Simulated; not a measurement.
# Sc2Ge2Se2, a composed functional: a self-consistent calculation at fixed positions

Program: an electronic-structure code (development build), plane waves with its own PAW datasets. The cell is a known structure type with other elements put in, at an estimated volume. It was generated, and needn't be a real material.

## Input

Lengths are in Å, energies in eV and positions fractional. Keys for the starting density, mixing and convergence are left out.

```yaml
crystal:
  lattice:
    - [2.238266, 3.87679, 0.0]
    - [-2.238266, 3.87679, 0.0]
    - [0.0, 0.0, 7.113282]
  atoms:
    - { symbol: Sc, position: [0.0, 0.0, 0.0012] }
    - { symbol: Sc, position: [0.0, 0.0, 0.5012] }
    - { symbol: Ge, position: [0.3333, 0.3334, 0.298] }
    - { symbol: Ge, position: [0.6666, 0.6667, 0.798] }
    - { symbol: Se, position: [0.3333, 0.3334, 0.7] }
    - { symbol: Se, position: [0.6666, 0.6667, 0.2] }
kpoints:
  mp_grid: { grid: [3, 3, 2], shift: [0, 0, 0] }
magnetization:
  spin_polarized: false
scf:
  occupations: { method: fermi_dirac }
hamiltonian:
  pseudopotentials: { kind: paw }
  xc:
    exchange: hjs_pbesol
    correlation: pbesol
    exx: { coeff: 0.298, omega: 0.294 }
basis:
  ecutwfc: 420
```

## Result

The hybrid ran on the mesh above. Its free energy and density were then corrected to a 5×5×3 mesh, by adding the change that a PBEsol run showed between the two meshes.

- Free energy: -23660.2645 eV per cell, -3943.3774 eV per atom (its zero depends on the PAW datasets)
- Valence electrons: 82
- k-points at the start of the run: 8
- Spin: not polarised

Electrons near each atom are the smooth valence density's integral over a sphere (radii in Å: Sc 1.40, Ge 1.40, Se 1.40). The spheres may overlap, only waves up to 11 Å⁻¹ are summed, and the values aren't ionic charges.

| Atom | Electrons |
|---|---|
| Sc 1 | 9.31 |
| Sc 2 | 9.31 |
| Ge 3 | 12.95 |
| Ge 4 | 12.95 |
| Se 5 | 15.11 |
| Se 6 | 15.11 |

Long-wave Fourier components of the smooth valence density, as its integral over the cell times exp(-iG·r), in electrons:

| h k l | d, Å | Re | Im |
|---|---|---|---|
| 1 0 0 | 3.877 | -8.42 | -0.01 |
| 0 1 0 | 3.877 | -8.42 | 0.01 |
| 1 1 0 | 3.877 | -8.41 | 0.00 |
| 0 0 2 | 3.557 | -22.5 | -2.30 |
| 1 0 1 | 3.404 | 2.18 | 11.6 |
| 1 0 -1 | 3.404 | -2.19 | 11.6 |
| 0 1 1 | 3.404 | 2.19 | 11.6 |
| 0 1 -1 | 3.404 | -2.18 | 11.6 |
| 1 1 1 | 3.404 | -2.18 | -11.6 |
| 1 1 -1 | 3.404 | 2.18 | -11.6 |
| 0 1 2 | 2.621 | 26.3 | 0.57 |
| 0 1 -2 | 2.621 | 26.3 | -0.58 |
| 1 0 2 | 2.621 | 26.3 | 0.58 |
| 1 0 -2 | 2.621 | 26.3 | -0.57 |

This state isn't known to be the ground state.
